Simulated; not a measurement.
# FeRu2Sn, r2SCAN: a self-consistent calculation at fixed positions

Program: an electronic-structure code (development build), plane waves with its own PAW datasets. The cell is a crystal's, with a point defect. It was generated, and needn't be a real material.

## Input

Lengths are in Å, energies in eV and positions fractional. Keys for the starting density, mixing and convergence are left out.

```yaml
crystal:
  lattice:
    - [-0.062278, 3.14996, 3.187196]
    - [3.142412, -0.026036, 3.150954]
    - [3.115883, 3.087189, 0.000493]
  atoms:
    - { symbol: Fe, position: [0.983769, 0.935309, 0.055087] }
    - { symbol: Ru, position: [0.524502, 0.533303, 0.439309] }
    - { symbol: Sn, position: [0.222826, 0.268096, 0.237537] }
    - { symbol: Ru, position: [0.735456, 0.769899, 0.738325] }
kpoints:
  mp_grid: { grid: [5, 5, 5], shift: [0.5, 0.5, 0.0] }
magnetization:
  spin_polarized: false
scf:
  occupations: { method: gaussian, width: 0.0451 }
  lower_state_search: "off"
hamiltonian:
  pseudopotentials: { kind: paw }
  xc: r2scan
basis:
  ecutwfc: 500
```

## Result

- Free energy: -22303.1089 eV per cell, -5575.7772 eV per atom (its zero depends on the PAW datasets)
- Energy extrapolated to zero smearing: -22303.1034 eV per cell
- Valence electrons: 62
- k-points at the start of the run: 63
- Spin: not polarised

Electrons near each atom are the smooth valence density's integral over a sphere (radii in Å: Fe 1.40, Ru 1.40, Sn 1.40). The spheres may overlap, only waves up to 11 Å⁻¹ are summed, and the values aren't ionic charges.

| Atom | Electrons |
|---|---|
| Fe 1 | 15.77 |
| Ru 2 | 15.24 |
| Sn 3 | 12.50 |
| Ru 4 | 15.11 |

Long-wave Fourier components of the smooth valence density, as the integral over the cell of the density times exp(-iG·r), in electrons:

| h k l | d, Å | Re | Im |
|---|---|---|---|
| 1 0 0 | 3.703 | 2.01 | 4.94 |
| 0 1 0 | 3.647 | 0.91 | 9.15 |
| 1 1 1 | 3.607 | 0.41 | 0.00 |
| 0 0 1 | 3.606 | 1.37 | -6.70 |
| 1 1 0 | 3.168 | 1.14 | 2.02 |
| 0 1 1 | 3.159 | 3.15 | 3.31 |
| 1 0 1 | 3.131 | 3.10 | -4.35 |
| 1 -1 0 | 2.256 | 28.4 | 0.73 |
| 1 0 -1 | 2.250 | 27.3 | 1.22 |
| 2 1 1 | 2.240 | 28.3 | 4.20 |
| 1 2 1 | 2.225 | 27.1 | 3.26 |
| 0 1 -1 | 2.214 | 24.7 | 0.10 |
| 1 1 2 | 2.193 | 27.5 | 2.91 |
| 1 -1 -1 | 1.927 | 2.75 | 1.58 |

This state isn't known to be the ground state. Spin polarisation was switched off, and a magnetic state may lie much lower.
